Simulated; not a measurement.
# S12I2Al2, PBE: a self-consistent calculation at fixed positions

Program: an electronic-structure code (development build), plane waves with its own PAW datasets. The cell is a known structure type with other elements put in, at an estimated volume. It was generated, and needn't be a real material.

## Input

Lengths are in Å, energies in eV and positions fractional. Keys for the starting density, mixing and convergence are left out.

```yaml
crystal:
  lattice:
    - [6.521648, 0.0, 0.0]
    - [0.0, 10.385631, 0.0]
    - [-0.910722, 0.0, 5.685803]
  atoms:
    - { symbol: S, position: [0.982, 0.375, 0.792] }
    - { symbol: S, position: [0.018, 0.875, 0.208] }
    - { symbol: S, position: [0.484, 0.091, 0.23] }
    - { symbol: S, position: [0.516, 0.591, 0.77] }
    - { symbol: S, position: [0.672, 0.467, 0.309] }
    - { symbol: S, position: [0.328, 0.967, 0.691] }
    - { symbol: I, position: [0.191, 0.25, 0.007] }
    - { symbol: I, position: [0.809, 0.75, 0.993] }
    - { symbol: S, position: [0.457, 0.269, 0.691] }
    - { symbol: S, position: [0.543, 0.769, 0.309] }
    - { symbol: S, position: [0.808, 0.045, 0.694] }
    - { symbol: S, position: [0.192, 0.545, 0.306] }
    - { symbol: Al, position: [0.522, 0.093, 0.595] }
    - { symbol: Al, position: [0.478, 0.593, 0.405] }
    - { symbol: S, position: [0.993, 0.211, 0.266] }
    - { symbol: S, position: [0.007, 0.711, 0.734] }
kpoints:
  mp_grid: { grid: [3, 2, 3], shift: [0.5, 0.5, 0.5] }
magnetization:
  spin_polarized: false
scf:
  occupations: { method: methfessel_paxton, width: 0.0127 }
  lower_state_search: "off"
hamiltonian:
  pseudopotentials: { kind: paw }
  xc: pbe
total_charge: 1
basis:
  ecutwfc: 420
```

## Result

- Free energy: -26912.5082 eV per cell, -1682.0318 eV per atom (its zero depends on the PAW datasets)
- Energy extrapolated to zero smearing: -26912.5081 eV per cell
- Valence electrons: 111
- k-points at the start of the run: 5
- Spin: not polarised

Electrons near each atom are the smooth valence density's integral over a sphere (radii in Å: S 1.32, I 1.40, Al 1.40). The spheres may overlap, only waves up to 11 Å⁻¹ are summed, and the values aren't ionic charges.

| Atom | Electrons |
|---|---|
| S 1 | 5.27 |
| S 2 | 5.27 |
| S 3 | 5.18 |
| S 4 | 5.18 |
| S 5 | 5.17 |
| S 6 | 5.17 |
| I 7 | 15.36 |
| I 8 | 15.36 |
| S 9 | 5.26 |
| S 10 | 5.26 |
| S 11 | 5.23 |
| S 12 | 5.23 |
| Al 13 | 4.11 |
| Al 14 | 4.11 |
| S 15 | 5.23 |
| S 16 | 5.23 |

Long-wave Fourier components of the smooth valence density, as its integral over the cell times exp(-iG·r), in electrons:

| h k l | d, Å | Re | Im |
|---|---|---|---|
| 1 0 0 | 6.440 | 5.56 | 0.00 |
| 0 0 1 | 5.686 | 17.6 | 0.00 |
| 1 1 0 | 5.473 | -23.4 | -0.35 |
| 1 -1 0 | 5.473 | 23.4 | -0.35 |
| 0 2 0 | 5.193 | -23.0 | -5.70 |
| 0 1 1 | 4.987 | 1.43 | 1.24 |
| 0 1 -1 | 4.987 | -1.43 | -1.24 |
| 1 0 -1 | 4.642 | 16.7 | 0.00 |
| 1 1 -1 | 4.238 | -18.8 | 1.30 |
| 1 -1 -1 | 4.238 | 18.8 | 1.30 |
| 1 2 0 | 4.042 | -13.4 | 8.48 |
| 1 -2 0 | 4.042 | -13.4 | -8.48 |
| 1 0 1 | 3.963 | 13.0 | 0.00 |
| 0 2 1 | 3.834 | -25.4 | 2.83 |

This state isn't known to be the ground state.
